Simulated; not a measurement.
# Cd2Ba4Zn, r2SCAN: a self-consistent calculation at fixed positions

Program: an electronic-structure code (development build), plane waves with its own PAW datasets. The cell is a crystal's, with a point defect. It was generated, and needn't be a real material.

## Input

Lengths are in Å, energies in eV and positions fractional. Keys for the starting density, mixing and convergence are left out.

```yaml
crystal:
  lattice:
    - [-0.056988, 8.757608, -0.326458]
    - [4.257032, -0.028494, 0.034736]
    - [2.052473, 2.465543, -7.634451]
  atoms:
    - { symbol: Cd, position: [0.991418, 0.003967, 0.016294] }
    - { symbol: Cd, position: [0.479527, 0.971263, 0.012553] }
    - { symbol: Ba, position: [0.16428, 0.381309, 0.291192] }
    - { symbol: Ba, position: [0.688007, 0.447486, 0.246056] }
    - { symbol: Ba, position: [0.313401, 0.721424, 0.750731] }
    - { symbol: Ba, position: [0.844921, 0.775029, 0.683733] }
    - { symbol: Zn, position: [0.446948, 0.940017, 0.305001] }
kpoints:
  mp_grid: { grid: [3, 5, 3], shift: [0.5, 0.0, 0.5] }
magnetization:
  spin_polarized: false
scf:
  occupations: { method: fermi_dirac }
  lower_state_search: "off"
hamiltonian:
  pseudopotentials: { kind: paw }
  xc: r2scan
basis:
  ecutwfc: 500
```

## Result

- Free energy: -43719.8860 eV per cell, -6245.6980 eV per atom (its zero depends on the PAW datasets)
- Energy extrapolated to zero smearing: -43719.7675 eV per cell
- Valence electrons: 92
- k-points at the start of the run: 23
- Spin: not polarised

Electrons near each atom are the smooth valence density's integral over a sphere (radii in Å: Cd 1.40, Ba 1.40, Zn 1.40). The spheres may overlap, only waves up to 11 Å⁻¹ are summed, and the values aren't ionic charges.

| Atom | Electrons |
|---|---|
| Cd 1 | 18.73 |
| Cd 2 | 18.86 |
| Ba 3 | 7.38 |
| Ba 4 | 7.41 |
| Ba 5 | 7.35 |
| Ba 6 | 7.34 |
| Zn 7 | 11.45 |

Long-wave Fourier components of the smooth valence density, as its integral over the cell times exp(-iG·r), in electrons:

| h k l | d, Å | Re | Im |
|---|---|---|---|
| 1 0 0 | 8.230 | -8.09 | -5.37 |
| 0 0 1 | 7.553 | 28.3 | -14.5 |
| 1 0 1 | 6.861 | -0.64 | 8.66 |
| 1 0 -1 | 4.804 | 2.79 | -9.48 |
| 2 0 1 | 4.284 | 19.7 | -6.56 |
| 2 0 0 | 4.115 | 27.2 | 12.1 |
| 0 1 0 | 4.114 | 31.9 | 11.2 |
| 0 1 1 | 4.080 | 17.6 | -2.85 |
| 1 0 2 | 3.991 | 14.1 | -5.23 |
| 1 -1 0 | 3.837 | -8.00 | 2.94 |
| 1 1 1 | 3.787 | -4.48 | 5.25 |
| 0 0 2 | 3.777 | 5.90 | -0.80 |
| 1 1 0 | 3.540 | -6.52 | -10.1 |
| 1 -1 -1 | 3.537 | 1.66 | -5.67 |

This state isn't known to be the ground state.
